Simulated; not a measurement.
# CoO, r2SCAN0: a self-consistent calculation at fixed positions

Program: an electronic-structure code (development build), plane waves with its own PAW datasets. The cell is a known structure type with other elements put in, then strained and with its atoms displaced. It was generated, and needn't be a real material.

## Input

Lengths are in Å, energies in eV and positions fractional. Keys for the starting density, mixing and convergence are left out.

```yaml
crystal:
  lattice:
    - [0.040558, 2.003637, 2.016284]
    - [2.006369, 0.060106, 1.996736]
    - [2.02706, 2.00478, 0.039415]
  atoms:
    - { symbol: Co, position: [0.006546, 0.971508, 0.104074], spin: 3.0 }
    - { symbol: O, position: [0.565904, 0.467007, 0.404501] }
kpoints:
  mp_grid: { grid: [8, 8, 8], shift: [0, 0, 0] }
magnetization:
  spin_polarized: true
scf:
  occupations: { method: fermi_dirac, width: 0.0212 }
hamiltonian:
  pseudopotentials: { kind: paw }
  xc: r2scan0
basis:
  ecutwfc: 500
```

## Result

- Free energy: -5695.4892 eV per cell, -2847.7446 eV per atom (its zero depends on the PAW datasets)
- Energy extrapolated to zero smearing: -5695.4892 eV per cell
- Valence electrons: 23
- k-points at the start of the run: 260
- Spin: collinear
- Total spin moment of the cell: about 3.0 μB

Electrons near each atom are the smooth valence density's integral over a sphere (radii in Å: Co 1.39, O 0.95). The spheres may overlap, only waves up to 11 Å⁻¹ are summed, and the values aren't ionic charges. The spin moments are the program's own, from other spheres that don't overlap.

| Atom | Electrons | Spin moment, μB |
|---|---|---|
| Co 1 | 18.38 | 2.25 |
| O 2 | 6.16 | 0.28 |

Long-wave Fourier components of the smooth valence density, as its integral over the cell times exp(-iG·r), in electrons:

| h k l | d, Å | Re | Im |
|---|---|---|---|
| 1 1 1 | 2.347 | 5.97 | -6.83 |
| 0 0 1 | 2.285 | 5.48 | -8.61 |
| 1 0 0 | 2.284 | 7.34 | 1.05 |
| 0 1 0 | 2.254 | 6.90 | 1.15 |
| 0 1 1 | 1.996 | 10.8 | -2.18 |
| 1 1 0 | 1.986 | 12.5 | 0.69 |
| 1 0 1 | 1.973 | 10.3 | -5.54 |
| 1 1 2 | 1.425 | 3.52 | -4.87 |
| 2 1 1 | 1.421 | 7.23 | -3.52 |
| 1 2 1 | 1.414 | 7.54 | -1.26 |
| 1 0 -1 | 1.401 | 6.23 | 2.47 |
| 1 -1 0 | 1.382 | 7.45 | -2.28 |
| 0 1 -1 | 1.379 | 5.76 | 4.22 |
| 1 2 2 | 1.218 | 2.60 | -5.43 |

This state isn't known to be the ground state. A hybrid can settle in a wrong state on a partly filled d or f shell, so these values are doubtful.
